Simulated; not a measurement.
# Pb2F3, PBE: a self-consistent calculation at fixed positions

Program: an electronic-structure code (development build), plane waves with its own PAW datasets. The cell is a known structure type with other elements put in, then strained and with its atoms displaced. It was generated, and needn't be a real material.

## Input

Lengths are in Å, energies in eV and positions fractional. Keys for the starting density, mixing and convergence are left out.

```yaml
crystal:
  lattice:
    - [1.824484, 3.120022, -0.016894]
    - [-1.845802, 3.13233, 0.02854]
    - [-0.097574, -2.068626, 8.5665]
  atoms:
    - { symbol: Pb, position: [0.344291, 0.431515, 0.211868] }
    - { symbol: Pb, position: [0.671039, 0.562028, 0.805706] }
    - { symbol: F, position: [0.974067, 0.040093, 0.96463] }
    - { symbol: F, position: [0.125702, 0.231777, 0.636017] }
    - { symbol: F, position: [0.743756, 0.912179, 0.349171] }
kpoints:
  mp_grid: { grid: [6, 6, 2], shift: [0.5, 0.5, 0.0] }
magnetization:
  spin_polarized: false
scf:
  occupations: { method: fermi_dirac }
  lower_state_search: "off"
hamiltonian:
  pseudopotentials: { kind: paw }
  xc: pbe
basis:
  ecutwfc: 420
```

## Result

- Free energy: -26237.8461 eV per cell, -5247.5692 eV per atom (its zero depends on the PAW datasets)
- Energy extrapolated to zero smearing: -26237.8229 eV per cell
- Valence electrons: 49
- k-points at the start of the run: 36
- Spin: not polarised

Electrons near each atom are the smooth valence density's integral over a sphere (radii in Å: Pb 1.40, F 0.96). The spheres may overlap, only waves up to 11 Å⁻¹ are summed, and the values aren't ionic charges.

| Atom | Electrons |
|---|---|
| Pb 1 | 11.92 |
| Pb 2 | 11.91 |
| F 3 | 6.68 |
| F 4 | 6.65 |
| F 5 | 6.69 |

Long-wave Fourier components of the smooth valence density, as its integral over the cell times exp(-iG·r), in electrons:

| h k l | d, Å | Re | Im |
|---|---|---|---|
| 0 0 1 | 8.568 | 5.48 | 0.68 |
| 0 0 2 | 4.284 | -13.4 | 4.07 |
| 0 1 0 | 3.159 | -3.45 | -4.28 |
| 1 0 0 | 3.125 | 1.26 | 2.91 |
| 1 1 -1 | 3.102 | -11.5 | -1.83 |
| 1 0 -1 | 3.078 | 5.68 | -3.97 |
| 0 1 -1 | 3.065 | -3.06 | 2.88 |
| 1 1 0 | 3.040 | 0.98 | -0.37 |
| 0 1 1 | 2.872 | -0.74 | -1.16 |
| 0 0 3 | 2.856 | 2.71 | 6.48 |
| 1 0 1 | 2.811 | -3.71 | 5.63 |
| 1 1 -2 | 2.807 | 4.97 | -4.69 |
| 1 0 -2 | 2.713 | 25.3 | 2.06 |
| 1 1 1 | 2.675 | 28.3 | -0.38 |

This state isn't known to be the ground state.
